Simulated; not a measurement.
# YPd3, PBE: a self-consistent calculation at fixed positions

Program: an electronic-structure code (development build), plane waves with its own PAW datasets. The cell is a known structure type with other elements put in, then strained and with its atoms displaced. It was generated, and needn't be a real material.

## Input

Lengths are in Å, energies in eV and positions fractional. Keys for the starting density, mixing and convergence are left out.

```yaml
crystal:
  lattice:
    - [3.956793, -0.017526, 0.022507]
    - [-0.017526, 4.138492, 0.019709]
    - [0.022507, 0.019709, 4.099953]
  atoms:
    - { symbol: "Y", position: [0.999543, 0.018616, 0.007311] }
    - { symbol: Pd, position: [0.081445, 0.534049, 0.515459] }
    - { symbol: Pd, position: [0.570554, 0.964195, 0.506457] }
    - { symbol: Pd, position: [0.507915, 0.50508, 0.951293] }
kpoints:
  mp_grid: { grid: [5, 4, 5], shift: [0.0, 0.0, 0.0] }
magnetization:
  spin_polarized: false
scf:
  occupations: { method: fermi_dirac }
  lower_state_search: "off"
hamiltonian:
  pseudopotentials: { kind: paw }
  xc: pbe
basis:
  ecutwfc: 420
```

## Result

- Free energy: -24769.8314 eV per cell, -6192.4579 eV per atom (its zero depends on the PAW datasets)
- Energy extrapolated to zero smearing: -24769.8030 eV per cell
- Valence electrons: 65
- k-points at the start of the run: 51
- Spin: not polarised

Electrons near each atom are the smooth valence density's integral over a sphere (radii in Å: Y 1.40, Pd 1.40). The spheres may overlap, only waves up to 11 Å⁻¹ are summed, and the values aren't ionic charges.

| Atom | Electrons |
|---|---|
| Y 1 | 9.13 |
| Pd 2 | 17.47 |
| Pd 3 | 17.47 |
| Pd 4 | 17.48 |

Long-wave Fourier components of the smooth valence density, as its integral over the cell times exp(-iG·r), in electrons:

| h k l | d, Å | Re | Im |
|---|---|---|---|
| 0 1 0 | 4.138 | -7.15 | 5.80 |
| 0 0 1 | 4.100 | -7.66 | 5.87 |
| 1 0 0 | 3.957 | -7.43 | -0.10 |
| 0 1 1 | 2.927 | -6.31 | -9.50 |
| 0 1 -1 | 2.898 | -5.35 | -0.91 |
| 1 -1 0 | 2.872 | -3.36 | 10.7 |
| 1 0 1 | 2.863 | -5.17 | -1.86 |
| 1 1 0 | 2.847 | -3.20 | 8.39 |
| 1 0 -1 | 2.831 | -5.48 | 4.19 |
| 1 1 1 | 2.355 | 27.8 | -7.67 |
| 1 -1 1 | 2.354 | 28.0 | -6.63 |
| 1 -1 -1 | 2.351 | 28.8 | -9.50 |
| 1 1 -1 | 2.323 | 28.3 | -10.6 |
| 0 2 0 | 2.069 | 24.8 | -1.02 |

This state isn't known to be the ground state.
